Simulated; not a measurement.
# P2Tl2O8, r2SCAN: a self-consistent calculation at fixed positions

Program: an electronic-structure code (development build), plane waves with its own PAW datasets. The cell is strained, with displaced atoms. It was generated, and needn't be a real material.

## Input

Lengths are in Å, energies in eV and positions fractional. Keys for the starting density, mixing and convergence are left out.

```yaml
crystal:
  lattice:
    - [2.68522, 3.969103, 0.00144]
    - [2.692095, -3.973734, -0.010906]
    - [0.012407, -0.010899, -7.016599]
  atoms:
    - { symbol: P, position: [0.36838, 0.661586, 0.742796] }
    - { symbol: P, position: [0.664915, 0.360818, 0.262707] }
    - { symbol: Tl, position: [0.991367, 0.998541, 0.002753] }
    - { symbol: Tl, position: [0.005936, 0.999245, 0.490707] }
    - { symbol: O, position: [0.736597, 0.765018, 0.748495] }
    - { symbol: O, position: [0.284302, 0.229763, 0.251644] }
    - { symbol: O, position: [0.755129, 0.708325, 0.237969] }
    - { symbol: O, position: [0.211176, 0.295512, 0.750737] }
    - { symbol: O, position: [0.245436, 0.744256, 0.930571] }
    - { symbol: O, position: [0.731062, 0.232528, 0.442992] }
    - { symbol: O, position: [0.739687, 0.232797, 0.060548] }
    - { symbol: O, position: [0.260543, 0.756945, 0.567184] }
kpoints:
  mp_grid: { grid: [4, 4, 3], shift: [0.5, 0.0, 0.0] }
magnetization:
  spin_polarized: false
scf:
  occupations: { method: fermi_dirac }
  lower_state_search: "off"
hamiltonian:
  pseudopotentials: { kind: paw }
  xc: r2scan
basis:
  ecutwfc: 500
```

## Result

- Free energy: -28982.5956 eV per cell, -2415.2163 eV per atom (its zero depends on the PAW datasets)
- Energy extrapolated to zero smearing: -28982.5956 eV per cell
- Valence electrons: 84
- k-points at the start of the run: 24
- Spin: not polarised

Electrons near each atom are the smooth valence density's integral over a sphere (radii in Å: P 1.39, Tl 1.40, O 0.95). The spheres may overlap, only waves up to 11 Å⁻¹ are summed, and the values aren't ionic charges.

| Atom | Electrons |
|---|---|
| P 1 | 9.06 |
| P 2 | 8.68 |
| Tl 3 | 11.50 |
| Tl 4 | 11.43 |
| O 5 | 5.83 |
| O 6 | 5.81 |
| O 7 | 5.90 |
| O 8 | 5.84 |
| O 9 | 5.91 |
| O 10 | 5.98 |
| O 11 | 5.86 |
| O 12 | 6.03 |

Long-wave Fourier components of the smooth valence density, as the integral over the cell of the density times exp(-iG·r), in electrons:

| h k l | d, Å | Re | Im |
|---|---|---|---|
| 0 0 1 | 7.016 | -0.12 | -0.12 |
| 0 1 0 | 4.456 | 14.8 | 0.42 |
| 1 0 0 | 4.449 | 13.9 | 0.59 |
| 1 -1 0 | 3.971 | 14.3 | 0.72 |
| 0 1 1 | 3.770 | -12.0 | -0.66 |
| 1 0 1 | 3.760 | 12.2 | 2.06 |
| 1 0 -1 | 3.756 | -10.4 | 0.04 |
| 0 1 -1 | 3.754 | 11.3 | 1.55 |
| 0 0 2 | 3.508 | 5.86 | 0.02 |
| 1 -1 -1 | 3.461 | 10.4 | 2.09 |
| 1 -1 1 | 3.452 | -9.55 | -0.46 |
| 0 1 2 | 2.763 | 16.9 | -0.31 |
| 1 0 2 | 2.756 | 14.2 | 1.13 |
| 1 0 -2 | 2.753 | 12.5 | -0.12 |

This state isn't known to be the ground state.
